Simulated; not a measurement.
# F4Mn2, r2SCAN: a self-consistent calculation at fixed positions

Program: an electronic-structure code (development build), plane waves with its own PAW datasets. The cell matches entry 1530081 of the Crystallography Open Database, at 1.030 times its volume per atom.

## Input

Lengths are in Å, energies in eV and positions fractional. Keys for the starting density, mixing and convergence are left out.

```yaml
crystal:
  lattice:
    - [4.898221, 0.0, 0.0]
    - [0.0, 4.898221, 0.0]
    - [0.0, 0.0, 3.336534]
  atoms:
    - { symbol: F, position: [0.3046, 0.3046, 0.0] }
    - { symbol: F, position: [0.1954, 0.8046, 0.5] }
    - { symbol: F, position: [0.6954, 0.6954, 0.0] }
    - { symbol: F, position: [0.8046, 0.1954, 0.5] }
    - { symbol: Mn, position: [0.0, 0.0, 0.0] }
    - { symbol: Mn, position: [0.5, 0.5, 0.5] }
kpoints:
  mp_grid: { grid: [4, 4, 5], shift: [0.5, 0.5, 0.5] }
magnetization:
  spin_polarized: false
scf:
  occupations: { method: fermi_dirac, width: 0.0191 }
  lower_state_search: "off"
hamiltonian:
  pseudopotentials: { kind: paw }
  xc: r2scan
basis:
  ecutwfc: 500
```

## Result

- Free energy: -11044.6867 eV per cell, -1840.7811 eV per atom (its zero depends on the PAW datasets)
- Energy extrapolated to zero smearing: -11044.6767 eV per cell
- Valence electrons: 58
- k-points at the start of the run: 9
- Spin: not polarised

Electrons near each atom are the smooth valence density's integral over a sphere (radii in Å: F 0.96, Mn 1.40). The spheres may overlap, only waves up to 11 Å⁻¹ are summed, and the values aren't ionic charges.

| Atom | Electrons |
|---|---|
| F 1 | 6.70 |
| F 2 | 6.70 |
| F 3 | 6.70 |
| F 4 | 6.70 |
| Mn 5 | 14.10 |
| Mn 6 | 14.10 |

Long-wave Fourier components of the smooth valence density, as its integral over the cell times exp(-iG·r), in electrons:

| h k l | d, Å | Re | Im |
|---|---|---|---|
| 1 1 0 | 3.464 | 24.8 | 0.00 |
| 1 -1 0 | 3.464 | 24.8 | 0.00 |
| 0 1 1 | 2.758 | 12.6 | 0.00 |
| 0 1 -1 | 2.758 | 12.6 | 0.00 |
| 1 0 1 | 2.758 | 12.6 | 0.00 |
| 1 0 -1 | 2.758 | 12.6 | 0.00 |
| 0 2 0 | 2.449 | 3.31 | 0.00 |
| 2 0 0 | 2.449 | 3.31 | 0.00 |
| 1 1 1 | 2.403 | -16.7 | 0.00 |
| 1 1 -1 | 2.403 | -16.7 | 0.00 |
| 1 -1 1 | 2.403 | 16.7 | 0.00 |
| 1 -1 -1 | 2.403 | 16.7 | 0.00 |
| 1 2 0 | 2.191 | 10.4 | 0.00 |
| 1 -2 0 | 2.191 | -10.4 | 0.00 |

This state isn't known to be the ground state.
